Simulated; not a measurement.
# Au2Se6Cs2, a composed functional: a self-consistent calculation at fixed positions

Program: an electronic-structure code (development build), plane waves with its own PAW datasets. The cell is strained, with displaced atoms. It was generated, and needn't be a real material.

## Input

Lengths are in Å, energies in eV and positions fractional. Keys for the starting density, mixing and convergence are left out.

```yaml
crystal:
  lattice:
    - [6.384864, -0.016731, -0.11964]
    - [3.210225, -6.902581, 0.010946]
    - [2.974201, 0.065274, -7.234827]
  atoms:
    - { symbol: Au, position: [0.588318, 0.838218, 0.742816] }
    - { symbol: Au, position: [0.443402, 0.164464, 0.233501] }
    - { symbol: Se, position: [0.204862, 0.620827, 0.747692] }
    - { symbol: Se, position: [0.828001, 0.377593, 0.244818] }
    - { symbol: Se, position: [0.78826, 0.818894, 0.949581] }
    - { symbol: Se, position: [0.376308, 0.831201, 0.547557] }
    - { symbol: Se, position: [0.189255, 0.173826, 0.056208] }
    - { symbol: Se, position: [0.648376, 0.16265, 0.442961] }
    - { symbol: Cs, position: [0.126754, 0.720847, 0.250133] }
    - { symbol: Cs, position: [0.840542, 0.278108, 0.773801] }
kpoints:
  mp_grid: { grid: [4, 3, 3], shift: [0.0, 0.5, 0.5] }
magnetization:
  spin_polarized: false
scf:
  occupations: { method: fermi_dirac, width: 0.0321 }
  lower_state_search: "off"
hamiltonian:
  pseudopotentials: { kind: paw }
  xc:
    exchange: { pbe: { weight: 1.0, kappa: 1.026, mu: 0.1398 } }
    correlation: pbesol
basis:
  ecutwfc: 420
```

## Result

- Free energy: -69893.7611 eV per cell, -6989.3761 eV per atom (its zero depends on the PAW datasets)
- Energy extrapolated to zero smearing: -69893.7611 eV per cell
- Valence electrons: 152
- k-points at the start of the run: 19
- Spin: not polarised

Electrons near each atom are the smooth valence density's integral over a sphere (radii in Å: Au 1.40, Se 1.40, Cs 1.40). The spheres may overlap, only waves up to 11 Å⁻¹ are summed, and the values aren't ionic charges.

| Atom | Electrons |
|---|---|
| Au 1 | 17.92 |
| Au 2 | 17.85 |
| Se 3 | 14.97 |
| Se 4 | 15.13 |
| Se 5 | 15.07 |
| Se 6 | 15.05 |
| Se 7 | 15.16 |
| Se 8 | 15.01 |
| Cs 9 | 6.68 |
| Cs 10 | 6.68 |

Long-wave Fourier components of the smooth valence density, as the integral over the cell of the density times exp(-iG·r), in electrons:

| h k l | d, Å | Re | Im |
|---|---|---|---|
| 0 0 1 | 7.177 | 2.27 | -1.34 |
| 0 1 0 | 6.893 | 22.0 | 0.31 |
| 1 1 0 | 5.418 | -20.0 | 0.43 |
| 1 0 0 | 5.368 | -20.6 | 4.61 |
| 1 0 1 | 5.361 | 25.3 | -3.10 |
| 1 1 1 | 5.346 | -24.6 | -0.26 |
| 0 1 -1 | 5.023 | 48.6 | -2.66 |
| 0 1 1 | 4.921 | -51.5 | -4.07 |
| 1 1 -1 | 3.727 | -24.2 | -0.97 |
| 1 0 -1 | 3.690 | 19.3 | 2.47 |
| 1 0 2 | 3.683 | -23.5 | 2.10 |
| 1 1 2 | 3.658 | -22.0 | 0.28 |
| 1 2 0 | 3.639 | -26.9 | -2.32 |
| 1 -1 1 | 3.611 | 1.01 | 0.43 |

This state isn't known to be the ground state.
